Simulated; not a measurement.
# Se4H3, PBE with spin-orbit coupling: a self-consistent calculation at fixed positions

Program: an electronic-structure code (development build), plane waves with its own PAW datasets. The cell is a known structure type with other elements put in, then strained and with its atoms displaced. It was generated, and needn't be a real material.

## Input

Lengths are in Å, energies in eV and positions fractional. Keys for the starting density, mixing and convergence are left out.

```yaml
crystal:
  lattice:
    - [-0.02849, 3.554629, -0.045061]
    - [5.990452, -0.049739, 0.188104]
    - [-3.021987, 1.874058, -5.689398]
  atoms:
    - { symbol: Se, position: [0.821633, 0.506752, 0.287869] }
    - { symbol: Se, position: [0.155122, 0.497238, 0.754866] }
    - { symbol: H, position: [0.281768, 0.811664, 0.58011] }
    - { symbol: H, position: [0.71605, 0.19559, 0.468692] }
    - { symbol: Se, position: [0.560116, 0.949844, 0.194645] }
    - { symbol: Se, position: [0.570796, 0.054189, 0.783678] }
    - { symbol: H, position: [0.598872, 0.482347, 0.010797] }
kpoints:
  mp_grid: { grid: [5, 4, 3], shift: [0.0, 0.5, 0.5] }
magnetization:
  noncollinear: true
  spin_orbit: true
scf:
  occupations: { method: fermi_dirac, width: 0.0252 }
hamiltonian:
  pseudopotentials: { kind: paw_fr }
  xc: pbe
basis:
  ecutwfc: 420
```

## Result

- Free energy: -21918.2744 eV per cell, -3131.1821 eV per atom (its zero depends on the PAW datasets)
- Energy extrapolated to zero smearing: -21918.2694 eV per cell
- Valence electrons: 67
- k-points at the start of the run: 30
- Spin: spinor wavefunctions, with every site's spin moment under 0.01 μB

Electrons near each atom are the smooth valence density's integral over a sphere (radii in Å: Se 1.40, H 0.66). The spheres may overlap, only waves up to 11 Å⁻¹ are summed, and the values aren't ionic charges.

| Atom | Electrons |
|---|---|
| Se 1 | 14.58 |
| Se 2 | 14.58 |
| H 3 | 0.47 |
| H 4 | 0.48 |
| Se 5 | 14.60 |
| Se 6 | 14.62 |
| H 7 | 0.46 |

Long-wave Fourier components of the smooth valence density, as its integral over the cell times exp(-iG·r), in electrons:

| h k l | d, Å | Re | Im |
|---|---|---|---|
| 0 0 1 | 5.568 | 4.12 | 1.09 |
| 0 1 -1 | 5.350 | -0.14 | 0.21 |
| 0 1 0 | 5.203 | -1.67 | -0.09 |
| 1 0 1 | 3.410 | 12.3 | 1.54 |
| 1 0 0 | 3.361 | -10.4 | 10.4 |
| 0 1 -2 | 3.204 | -1.18 | 8.58 |
| 0 1 1 | 3.109 | 14.1 | 0.38 |
| 1 -1 1 | 3.078 | -16.2 | 0.15 |
| 1 1 0 | 3.035 | -28.3 | 7.38 |
| 0 2 -1 | 2.995 | -7.19 | 0.93 |
| 0 0 2 | 2.784 | -35.3 | 2.65 |
| 1 -1 2 | 2.739 | 31.2 | -7.59 |
| 0 2 -2 | 2.675 | -39.2 | -1.64 |
| 1 1 1 | 2.670 | -27.0 | 5.10 |

This state isn't known to be the ground state.
